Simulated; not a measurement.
# Cu2Lu, LDA with spin-orbit coupling: a self-consistent calculation at fixed positions

Program: an electronic-structure code (development build), plane waves with its own PAW datasets. The cell is a known structure type with other elements put in, at an estimated volume. It was generated, and needn't be a real material.

## Input

Lengths are in Å, energies in eV and positions fractional. Keys for the starting density, mixing and convergence are left out.

```yaml
crystal:
  lattice:
    - [3.554113, 0.0, 0.0]
    - [-1.777056, 3.077952, 0.0]
    - [0.0, 0.0, 4.060137]
  atoms:
    - { symbol: Cu, position: [0.3333, 0.6667, 0.5] }
    - { symbol: Cu, position: [0.6666, 0.3333, 0.5] }
    - { symbol: Lu, position: [0.0, 0.0, 0.0] }
kpoints:
  mp_grid: { grid: [6, 6, 5], shift: [0.0, 0.0, 0.5] }
magnetization:
  noncollinear: true
  spin_orbit: true
scf:
  occupations: { method: fermi_dirac }
hamiltonian:
  pseudopotentials: { kind: paw_fr }
  xc: lda
basis:
  ecutwfc: 420
```

## Result

- Free energy: -27620.8166 eV per cell, -9206.9389 eV per atom (its zero depends on the PAW datasets)
- Energy extrapolated to zero smearing: -27620.7674 eV per cell
- Valence electrons: 63
- k-points at the start of the run: 39
- Spin: spinor wavefunctions, with every site's spin moment under 0.01 μB

Electrons near each atom are the smooth valence density's integral over a sphere (radii in Å: Cu 1.40, Lu 1.40). The spheres may overlap, only waves up to 11 Å⁻¹ are summed, and the values aren't ionic charges.

| Atom | Electrons |
|---|---|
| Cu 1 | 19.64 |
| Cu 2 | 19.64 |
| Lu 3 | 22.85 |

Long-wave Fourier components of the smooth valence density, as the integral over the cell of the density times exp(-iG·r), in electrons:

| h k l | d, Å | Re | Im |
|---|---|---|---|
| 0 0 1 | 4.060 | -12.7 | 0.00 |
| 1 0 0 | 3.078 | 2.70 | 0.00 |
| 1 -1 0 | 3.078 | 2.70 | 0.00 |
| 0 1 0 | 3.078 | 2.71 | 0.00 |
| 1 0 1 | 2.453 | 28.1 | 0.00 |
| 1 0 -1 | 2.453 | 28.1 | 0.00 |
| 1 -1 1 | 2.453 | 28.1 | 0.00 |
| 1 -1 -1 | 2.453 | 28.1 | 0.00 |
| 0 1 1 | 2.453 | 28.1 | 0.00 |
| 0 1 -1 | 2.453 | 28.1 | 0.00 |
| 0 0 2 | 2.030 | 35.6 | 0.00 |
| 2 -1 0 | 1.777 | 31.4 | 0.01 |
| 1 1 0 | 1.777 | 31.4 | 0.01 |
| 1 -2 0 | 1.777 | 31.4 | 0.01 |

This state isn't known to be the ground state.
